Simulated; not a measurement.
# Pt4Sm4Ge2, PBE: a self-consistent calculation at fixed positions

Program: an electronic-structure code (development build), plane waves with its own PAW datasets. The cell is a known structure type with other elements put in, then strained and with its atoms displaced. It was generated, and needn't be a real material.

## Input

Lengths are in Å, energies in eV and positions fractional. Keys for the starting density, mixing and convergence are left out.

```yaml
crystal:
  lattice:
    - [7.835447, 0.007746, 0.078771]
    - [0.007746, 7.735397, -0.161924]
    - [0.037913, -0.077934, 3.627701]
  atoms:
    - { symbol: Pt, position: [0.370635, 0.87162, 0.001288] }
    - { symbol: Pt, position: [0.124221, 0.373316, 0.000196] }
    - { symbol: Pt, position: [0.626841, 0.128258, 0.990858] }
    - { symbol: Pt, position: [0.891158, 0.63386, 0.034364] }
    - { symbol: Sm, position: [0.171477, 0.678031, 0.502088] }
    - { symbol: Sm, position: [0.336827, 0.178633, 0.515886] }
    - { symbol: Sm, position: [0.809744, 0.3333, 0.528484] }
    - { symbol: Sm, position: [0.66603, 0.818894, 0.509032] }
    - { symbol: Ge, position: [0.005296, 0.0174, 0.018909] }
    - { symbol: Ge, position: [0.523118, 0.506126, 0.003803] }
kpoints:
  mp_grid: { grid: [3, 3, 5], shift: [0.0, 0.5, 0.5] }
magnetization:
  spin_polarized: false
scf:
  occupations: { method: fermi_dirac }
  lower_state_search: "off"
hamiltonian:
  pseudopotentials: { kind: paw }
  xc: pbe
basis:
  ecutwfc: 420
```

## Result

- Free energy: -91651.5368 eV per cell, -9165.1537 eV per atom (its zero depends on the PAW datasets)
- Energy extrapolated to zero smearing: -91650.0705 eV per cell
- Valence electrons: 164
- k-points at the start of the run: 23
- Spin: not polarised

Electrons near each atom are the smooth valence density's integral over a sphere (radii in Å: Pt 1.40, Sm 1.40, Ge 1.40). The spheres may overlap, only waves up to 11 Å⁻¹ are summed, and the values aren't ionic charges.

| Atom | Electrons |
|---|---|
| Pt 1 | 17.05 |
| Pt 2 | 17.02 |
| Pt 3 | 17.09 |
| Pt 4 | 17.08 |
| Sm 5 | 13.82 |
| Sm 6 | 13.78 |
| Sm 7 | 13.80 |
| Sm 8 | 13.79 |
| Ge 9 | 12.63 |
| Ge 10 | 12.70 |

Long-wave Fourier components of the smooth valence density, as its integral over the cell times exp(-iG·r), in electrons:

| h k l | d, Å | Re | Im |
|---|---|---|---|
| 1 0 0 | 7.834 | -0.83 | 0.92 |
| 0 1 0 | 7.730 | -0.98 | 0.17 |
| 1 1 0 | 5.510 | -15.2 | -1.41 |
| 1 -1 0 | 5.495 | -18.1 | -3.28 |
| 2 0 0 | 3.917 | -0.84 | -5.66 |
| 0 2 0 | 3.865 | -6.82 | -2.49 |
| 0 0 1 | 3.625 | 31.0 | -0.05 |
| 2 1 0 | 3.498 | -6.61 | 5.12 |
| 2 -1 0 | 3.490 | 6.48 | 1.51 |
| 1 2 0 | 3.470 | 7.31 | -1.36 |
| 1 -2 0 | 3.462 | -5.18 | 3.41 |
| 0 1 -1 | 3.337 | -3.10 | -1.98 |
| 1 0 1 | 3.316 | 2.65 | -3.96 |
| 1 0 -1 | 3.264 | 2.79 | 2.94 |

This state isn't known to be the ground state.
